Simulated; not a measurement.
# Al2V4Cl8, r2SCAN: a self-consistent calculation at fixed positions

Program: an electronic-structure code (development build), plane waves with its own PAW datasets. The cell is a known structure type with other elements put in, at an estimated volume. It was generated, and needn't be a real material.

## Input

Lengths are in Å, energies in eV and positions fractional. Keys for the starting density, mixing and convergence are left out.

```yaml
crystal:
  lattice:
    - [0.0, 5.24257, 5.24257]
    - [5.24257, 0.0, 5.24257]
    - [5.24257, 5.24257, 0.0]
  atoms:
    - { symbol: Al, position: [0.0, 0.0, 0.0] }
    - { symbol: Al, position: [0.25, 0.25, 0.25] }
    - { symbol: V, position: [0.625, 0.625, 0.625] }
    - { symbol: V, position: [0.125, 0.625, 0.625] }
    - { symbol: V, position: [0.625, 0.625, 0.125] }
    - { symbol: V, position: [0.625, 0.125, 0.625] }
    - { symbol: Cl, position: [0.376, 0.376, 0.376] }
    - { symbol: Cl, position: [0.378, 0.874, 0.874] }
    - { symbol: Cl, position: [0.376, 0.376, 0.872] }
    - { symbol: Cl, position: [0.874, 0.378, 0.874] }
    - { symbol: Cl, position: [0.872, 0.376, 0.376] }
    - { symbol: Cl, position: [0.874, 0.874, 0.874] }
    - { symbol: Cl, position: [0.376, 0.872, 0.376] }
    - { symbol: Cl, position: [0.874, 0.874, 0.378] }
kpoints:
  mp_grid: { grid: [3, 3, 3], shift: [0.0, 0.0, 0.0] }
magnetization:
  spin_polarized: false
scf:
  occupations: { method: fermi_dirac }
  lower_state_search: "off"
hamiltonian:
  pseudopotentials: { kind: paw }
  xc: r2scan
basis:
  ecutwfc: 500
```

## Result

- Free energy: -21419.6425 eV per cell, -1529.9745 eV per atom (its zero depends on the PAW datasets)
- Energy extrapolated to zero smearing: -21419.3396 eV per cell
- Valence electrons: 114
- k-points at the start of the run: 4
- Spin: not polarised

Electrons near each atom are the smooth valence density's integral over a sphere (radii in Å: Al 1.40, V 1.40, Cl 1.28). The spheres may overlap, only waves up to 11 Å⁻¹ are summed, and the values aren't ionic charges.

| Atom | Electrons |
|---|---|
| Al 1 | 2.32 |
| Al 2 | 2.32 |
| V 3 | 11.86 |
| V 4 | 11.86 |
| V 5 | 11.86 |
| V 6 | 11.86 |
| Cl 7 | 6.33 |
| Cl 8 | 6.33 |
| Cl 9 | 6.33 |
| Cl 10 | 6.33 |
| Cl 11 | 6.33 |
| Cl 12 | 6.33 |
| Cl 13 | 6.33 |
| Cl 14 | 6.33 |

Long-wave Fourier components of the smooth valence density, as its integral over the cell times exp(-iG·r), in electrons:

| h k l | d, Å | Re | Im |
|---|---|---|---|
| 0 0 1 | 6.054 | -14.6 | 14.6 |
| 0 1 0 | 6.054 | -14.6 | 14.6 |
| 1 0 0 | 6.054 | -14.6 | 14.6 |
| 1 1 1 | 6.054 | -14.6 | -14.6 |
| 0 1 -1 | 3.707 | 1.82 | 0.00 |
| 1 0 -1 | 3.707 | 1.82 | 0.00 |
| 1 1 2 | 3.707 | 1.82 | 0.00 |
| 1 2 1 | 3.707 | 1.82 | 0.00 |
| 1 -1 0 | 3.707 | 1.82 | 0.00 |
| 2 1 1 | 3.707 | 1.82 | 0.00 |
| 0 1 2 | 3.161 | 12.8 | 12.8 |
| 0 2 1 | 3.161 | 12.8 | 12.8 |
| 1 0 2 | 3.161 | 12.8 | 12.8 |
| 1 1 -1 | 3.161 | 12.8 | -12.8 |

This state isn't known to be the ground state.
